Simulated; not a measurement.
# Zn2TaHg2, PBE: a self-consistent calculation at fixed positions

Program: an electronic-structure code (development build), plane waves with its own PAW datasets. The cell is a known structure type with other elements put in, then strained and with its atoms displaced. It was generated, and needn't be a real material.

## Input

Lengths are in Å, energies in eV and positions fractional. Keys for the starting density, mixing and convergence are left out.

```yaml
crystal:
  lattice:
    - [4.281177, 0.018917, 0.008277]
    - [-2.124206, 3.696399, 0.000674]
    - [0.013912, 0.00934, 7.18796]
  atoms:
    - { symbol: Zn, position: [0.308451, 0.684494, 0.632644] }
    - { symbol: Zn, position: [0.668153, 0.337756, 0.398012] }
    - { symbol: Ta, position: [0.008848, 0.986517, 0.996288] }
    - { symbol: Hg, position: [0.278248, 0.637449, 0.274752] }
    - { symbol: Hg, position: [0.6363, 0.331138, 0.760826] }
kpoints:
  mp_grid: { grid: [5, 5, 3], shift: [0.0, 0.0, 0.0] }
magnetization:
  spin_polarized: false
scf:
  occupations: { method: tetrahedron }
  lower_state_search: "off"
hamiltonian:
  pseudopotentials: { kind: paw }
  xc: pbe
basis:
  ecutwfc: 420
```

## Result

- Free energy: -44193.3613 eV per cell, -8838.6723 eV per atom (its zero depends on the PAW datasets)
- Valence electrons: 77
- k-points at the start of the run: 38
- Spin: not polarised

Electrons near each atom are the smooth valence density's integral over a sphere (radii in Å: Zn 1.40, Ta 1.40, Hg 1.40). The spheres may overlap, only waves up to 11 Å⁻¹ are summed, and the values aren't ionic charges.

| Atom | Electrons |
|---|---|
| Zn 1 | 11.25 |
| Zn 2 | 11.26 |
| Ta 3 | 10.68 |
| Hg 4 | 18.74 |
| Hg 5 | 18.79 |

Long-wave Fourier components of the smooth valence density, as its integral over the cell times exp(-iG·r), in electrons:

| h k l | d, Å | Re | Im |
|---|---|---|---|
| 0 0 1 | 7.188 | -6.70 | 2.04 |
| 1 0 0 | 3.721 | -12.0 | -4.39 |
| 0 1 0 | 3.706 | -17.2 | -0.35 |
| 1 -1 0 | 3.693 | -17.4 | -5.16 |
| 0 0 2 | 3.594 | -18.1 | 6.32 |
| 1 0 1 | 3.311 | -0.02 | -4.33 |
| 1 0 -1 | 3.298 | 24.9 | 7.72 |
| 0 1 1 | 3.297 | 25.2 | 1.24 |
| 0 1 -1 | 3.290 | 2.77 | -3.61 |
| 1 -1 1 | 3.288 | 29.2 | 0.48 |
| 1 -1 -1 | 3.282 | 1.99 | -3.39 |
| 1 0 2 | 2.591 | 1.95 | 2.18 |
| 0 1 2 | 2.583 | 28.3 | -3.98 |
| 1 0 -2 | 2.579 | 24.6 | 6.49 |

This state isn't known to be the ground state.
